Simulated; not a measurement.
# ErNiSb, PBE +U: a self-consistent calculation at fixed positions

Program: an electronic-structure code (development build), plane waves with its own PAW datasets. The cell is a known structure type with other elements put in, at an estimated volume. It was generated, and needn't be a real material.

## Input

Lengths are in Å, energies in eV and positions fractional. Keys for the starting density, mixing and convergence are left out.

```yaml
crystal:
  lattice:
    - [0.0, 3.15676866, 3.15676866]
    - [3.15676866, 0.0, 3.15676866]
    - [3.15676866, 3.15676866, 0.0]
  atoms:
    - { symbol: Er, position: [0.5, 0.5, 0.5] }
    - { symbol: Ni, position: [0.25, 0.25, 0.25] }
    - { symbol: Sb, position: [0.0, 0.0, 0.0] }
kpoints:
  mp_grid: { grid: [5, 5, 5], shift: [0.0, 0.0, 0.0] }
magnetization:
  spin_polarized: true
scf:
  occupations: { method: fermi_dirac, width: 0.0635 }
hamiltonian:
  pseudopotentials: { kind: paw }
  xc: pbe
  hubbard:
    projectors: all-electron-ortho-atomic
    sites:
      - { species: Er, l: f, u_eff: 2.05 }
      - { species: Ni, l: d, u_eff: 2.54 }
basis:
  ecutwfc: 420
```

## Result

- Free energy: -24412.3555 eV per cell, -8137.4518 eV per atom (its zero depends on the PAW datasets)
- Energy extrapolated to zero smearing: -24412.3390 eV per cell
- Valence electrons: 55
- k-points at the start of the run: 63 (the crystal's symmetry wasn't imposed)
- Spin: collinear
- Total spin moment of the cell: about 2.9 μB

Electrons near each atom are the smooth valence density's integral over a sphere (radii in Å: Er 1.40, Ni 1.38, Sb 1.40). The spheres may overlap, only waves up to 11 Å⁻¹ are summed, and the values aren't ionic charges. The spin moments are the program's own, from other spheres that don't overlap.

| Atom | Electrons | Spin moment, μB |
|---|---|---|
| Er 1 | 19.99 | 2.82 |
| Ni 2 | 17.83 | 0.04 |
| Sb 3 | 13.27 | 0.00 |

Long-wave Fourier components of the smooth valence density, as its integral over the cell times exp(-iG·r), in electrons:

| h k l | d, Å | Re | Im |
|---|---|---|---|
| 0 0 1 | 3.645 | -5.85 | -14.9 |
| 0 1 0 | 3.645 | -5.85 | -14.9 |
| 1 0 0 | 3.645 | -5.85 | -14.9 |
| 1 1 1 | 3.645 | -5.85 | 14.9 |
| 0 1 1 | 3.157 | 10.1 | 0.00 |
| 1 0 1 | 3.157 | 10.1 | 0.00 |
| 1 1 0 | 3.157 | 10.1 | 0.00 |
| 1 2 1 | 2.232 | 29.4 | 0.00 |
| 2 1 1 | 2.232 | 29.4 | 0.00 |
| 0 1 -1 | 2.232 | 29.4 | 0.00 |
| 1 0 -1 | 2.232 | 29.4 | 0.00 |
| 1 1 2 | 2.232 | 29.4 | 0.00 |
| 1 -1 0 | 2.232 | 29.4 | 0.00 |
| 0 1 2 | 1.904 | -4.08 | 10.0 |

This state isn't known to be the ground state. An open f shell has many self-consistent states, and a run often ends in a higher one.
